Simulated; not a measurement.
# O4Zr2, a composed functional: a self-consistent calculation at fixed positions

Program: an electronic-structure code (development build), plane waves with its own PAW datasets. The cell is strained, with displaced atoms. It was generated, and needn't be a real material.

## Input

Lengths are in Å, energies in eV and positions fractional. Keys for the starting density, mixing and convergence are left out.

```yaml
crystal:
  lattice:
    - [3.62455575, -0.00057702, 0.00596029]
    - [-0.00057702, 3.63970547, 0.01348387]
    - [0.00859921, 0.01945383, 5.2514699]
  atoms:
    - { symbol: O, position: [0.98343052, 0.49862836, 0.04373733] }
    - { symbol: O, position: [0.97875429, 0.50400082, 0.54463218] }
    - { symbol: O, position: [0.5097348, 0.99760568, 0.45825116] }
    - { symbol: O, position: [0.49898058, 0.02417738, 0.95994385] }
    - { symbol: Zr, position: [0.00197591, 0.00330183, 0.00430957] }
    - { symbol: Zr, position: [0.51045631, 0.49644587, 0.51389957] }
kpoints:
  mp_grid: { grid: [4, 3, 2], shift: [0, 0, 0] }
magnetization:
  spin_polarized: false
scf:
  occupations: { method: fermi_dirac, width: 0.0192 }
hamiltonian:
  pseudopotentials: { kind: paw }
  xc: { preset: r2scan0, exx: 0.169 }
basis:
  ecutwfc: 500
```

## Result

The hybrid ran on the mesh above. Its free energy and density were then corrected to a 5×5×4 mesh, by adding the change that an r2SCAN run showed between the two meshes.

- Free energy: -10665.1238 eV per cell, -1777.5206 eV per atom (its zero depends on the PAW datasets)
- Valence electrons: 48
- k-points at the start of the run: 14
- Spin: not polarised

Electrons near each atom are the smooth valence density's integral over a sphere (radii in Å: O 0.95, Zr 1.40). The spheres may overlap, only waves up to 11 Å⁻¹ are summed, and the values aren't ionic charges.

| Atom | Electrons |
|---|---|
| O 1 | 6.04 |
| O 2 | 6.09 |
| O 3 | 6.02 |
| O 4 | 6.04 |
| Zr 5 | 11.69 |
| Zr 6 | 11.82 |

Long-wave Fourier components of the smooth valence density, as its integral over the cell times exp(-iG·r), in electrons:

| h k l | d, Å | Re | Im |
|---|---|---|---|
| 0 0 1 | 5.251 | 0.05 | 0.51 |
| 0 1 0 | 3.640 | -0.07 | -0.92 |
| 1 0 0 | 3.624 | -0.07 | 1.87 |
| 0 1 1 | 3.002 | 11.9 | -1.64 |
| 1 0 1 | 2.988 | 11.7 | -1.51 |
| 0 1 -1 | 2.981 | 11.4 | -0.12 |
| 1 0 -1 | 2.978 | 11.6 | -0.28 |
| 0 0 2 | 2.626 | 24.9 | -1.50 |
| 1 -1 0 | 2.569 | -6.77 | -1.78 |
| 1 1 0 | 2.568 | -6.80 | -0.50 |
| 1 1 1 | 2.314 | -0.05 | 0.66 |
| 1 -1 -1 | 2.310 | -0.32 | -0.49 |
| 1 -1 1 | 2.305 | 0.34 | 0.07 |
| 1 1 -1 | 2.300 | 0.10 | 0.11 |

This state isn't known to be the ground state.
